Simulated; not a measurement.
# Cs2Au2Cl6, a composed functional: a self-consistent calculation at fixed positions

Program: an electronic-structure code (development build), plane waves with its own PAW datasets. The cell is a crystal's, with a point defect. It was generated, and needn't be a real material.

## Input

Lengths are in Å, energies in eV and positions fractional. Keys for the starting density, mixing and convergence are left out.

```yaml
crystal:
  lattice:
    - [-3.471038, 3.796445, 5.252417]
    - [3.635802, -3.599323, 5.229215]
    - [3.470649, 3.598935, -5.111068]
  atoms:
    - { symbol: Cs, position: [0.74645, 0.238347, 0.486576] }
    - { symbol: Cs, position: [0.262061, 0.752342, 0.511272] }
    - { symbol: Au, position: [0.263224, 0.277667, 0.536287] }
    - { symbol: Cl, position: [0.257639, 0.736653, 0.9956] }
    - { symbol: Cl, position: [0.736045, 0.742714, 0.485336] }
    - { symbol: Cl, position: [0.739401, 0.254911, 0.999854] }
    - { symbol: Cl, position: [0.496079, 0.504781, 0.008461] }
    - { symbol: Cl, position: [0.213274, 0.212441, 0.018477] }
    - { symbol: Cl, position: [0.800546, 0.798773, 0.005681] }
    - { symbol: Au, position: [0.999272, 0.005564, 0.008493] }
kpoints:
  mp_grid: { grid: [3, 3, 4], shift: [0.0, 0.0, 0.5] }
magnetization:
  spin_polarized: false
scf:
  occupations: { method: fermi_dirac }
  lower_state_search: "off"
hamiltonian:
  pseudopotentials: { kind: paw }
  xc: { exchange: r2scan, correlation: pbe }
basis:
  ecutwfc: 500
```

## Result

- Free energy: -44204.4682 eV per cell, -4420.4468 eV per atom (its zero depends on the PAW datasets)
- Energy extrapolated to zero smearing: -44204.4250 eV per cell
- Valence electrons: 98
- k-points at the start of the run: 18
- Spin: not polarised

Electrons near each atom are the smooth valence density's integral over a sphere (radii in Å: Cs 1.40, Au 1.40, Cl 1.28). The spheres may overlap, only waves up to 11 Å⁻¹ are summed, and the values aren't ionic charges.

| Atom | Electrons |
|---|---|
| Cs 1 | 6.69 |
| Cs 2 | 6.69 |
| Au 3 | 17.76 |
| Cl 4 | 6.17 |
| Cl 5 | 6.25 |
| Cl 6 | 6.18 |
| Cl 7 | 6.18 |
| Cl 8 | 6.41 |
| Cl 9 | 6.47 |
| Au 10 | 18.20 |

Long-wave Fourier components of the smooth valence density, as the integral over the cell of the density times exp(-iG·r), in electrons:

| h k l | d, Å | Re | Im |
|---|---|---|---|
| 1 0 0 | 6.149 | 10.8 | -10.8 |
| 0 1 0 | 5.969 | 10.6 | -10.9 |
| 0 1 -1 | 5.934 | 13.1 | 10.9 |
| 1 0 -1 | 5.792 | 10.7 | 11.1 |
| 1 1 -1 | 5.236 | 32.9 | 0.72 |
| 1 -1 0 | 5.124 | 30.9 | 3.34 |
| 0 0 1 | 5.119 | 10.5 | 1.15 |
| 1 1 0 | 3.755 | 9.87 | 3.41 |
| 1 -1 1 | 3.696 | 8.14 | -0.09 |
| 2 0 -1 | 3.668 | 27.8 | 2.02 |
| 0 2 -1 | 3.657 | 27.7 | -1.81 |
| 1 1 -2 | 3.573 | 9.38 | -1.53 |
| 1 -1 -1 | 3.552 | 8.18 | -1.93 |
| 2 1 -1 | 3.204 | 0.81 | -8.24 |

This state isn't known to be the ground state.
